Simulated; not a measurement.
# Hf2Si2S2, PBEsol: a self-consistent calculation at fixed positions

Program: an electronic-structure code (development build), plane waves with its own PAW datasets. The cell is a known structure type with other elements put in, then strained and with its atoms displaced. It was generated, and needn't be a real material.

## Input

Lengths are in Å, energies in eV and positions fractional. Keys for the starting density, mixing and convergence are left out.

```yaml
crystal:
  lattice:
    - [3.53624, -0.04105, 0.020124]
    - [-0.04105, 3.500378, 0.035347]
    - [0.046124, 0.081015, 8.073713]
  atoms:
    - { symbol: Hf, position: [0.004745, 0.502294, 0.259927] }
    - { symbol: Hf, position: [0.499199, 0.011892, 0.740065] }
    - { symbol: Si, position: [0.997871, 0.994925, 0.004185] }
    - { symbol: Si, position: [0.489524, 0.491192, 0.001901] }
    - { symbol: S, position: [0.008069, 0.506085, 0.619835] }
    - { symbol: S, position: [0.510829, 0.000894, 0.387176] }
kpoints:
  mp_grid: { grid: [5, 5, 3], shift: [0.5, 0.0, 0.5] }
magnetization:
  spin_polarized: false
scf:
  occupations: { method: fermi_dirac }
  lower_state_search: "off"
hamiltonian:
  pseudopotentials: { kind: paw }
  xc: pbesol
basis:
  ecutwfc: 420
```

## Result

- Free energy: -34216.1673 eV per cell, -5702.6945 eV per atom (its zero depends on the PAW datasets)
- Energy extrapolated to zero smearing: -34216.1546 eV per cell
- Valence electrons: 72
- k-points at the start of the run: 38
- Spin: not polarised

Electrons near each atom are the smooth valence density's integral over a sphere (radii in Å: Hf 1.40, Si 1.40, S 1.32). The spheres may overlap, only waves up to 11 Å⁻¹ are summed, and the values aren't ionic charges.

| Atom | Electrons |
|---|---|
| Hf 1 | 24.07 |
| Hf 2 | 24.06 |
| Si 3 | 3.76 |
| Si 4 | 3.75 |
| S 5 | 5.44 |
| S 6 | 5.42 |

Long-wave Fourier components of the smooth valence density, as the integral over the cell of the density times exp(-iG·r), in electrons:

| h k l | d, Å | Re | Im |
|---|---|---|---|
| 0 0 1 | 8.072 | -4.21 | 0.04 |
| 0 0 2 | 4.036 | -35.6 | -0.19 |
| 1 0 0 | 3.535 | 0.01 | -0.70 |
| 0 1 0 | 3.499 | -0.05 | -1.08 |
| 1 0 1 | 3.252 | -0.12 | -32.6 |
| 0 1 1 | 3.235 | 1.45 | 32.3 |
| 1 0 -1 | 3.224 | 0.30 | 32.3 |
| 0 1 -1 | 3.187 | -1.61 | -32.1 |
| 0 0 3 | 2.691 | 9.72 | -0.26 |
| 1 0 2 | 2.675 | -0.40 | 0.21 |
| 0 1 2 | 2.671 | 0.15 | 1.21 |
| 1 0 -2 | 2.644 | 0.04 | 0.75 |
| 0 1 -2 | 2.618 | 0.30 | 0.80 |
| 1 -1 0 | 2.517 | -32.9 | -0.85 |

This state isn't known to be the ground state.
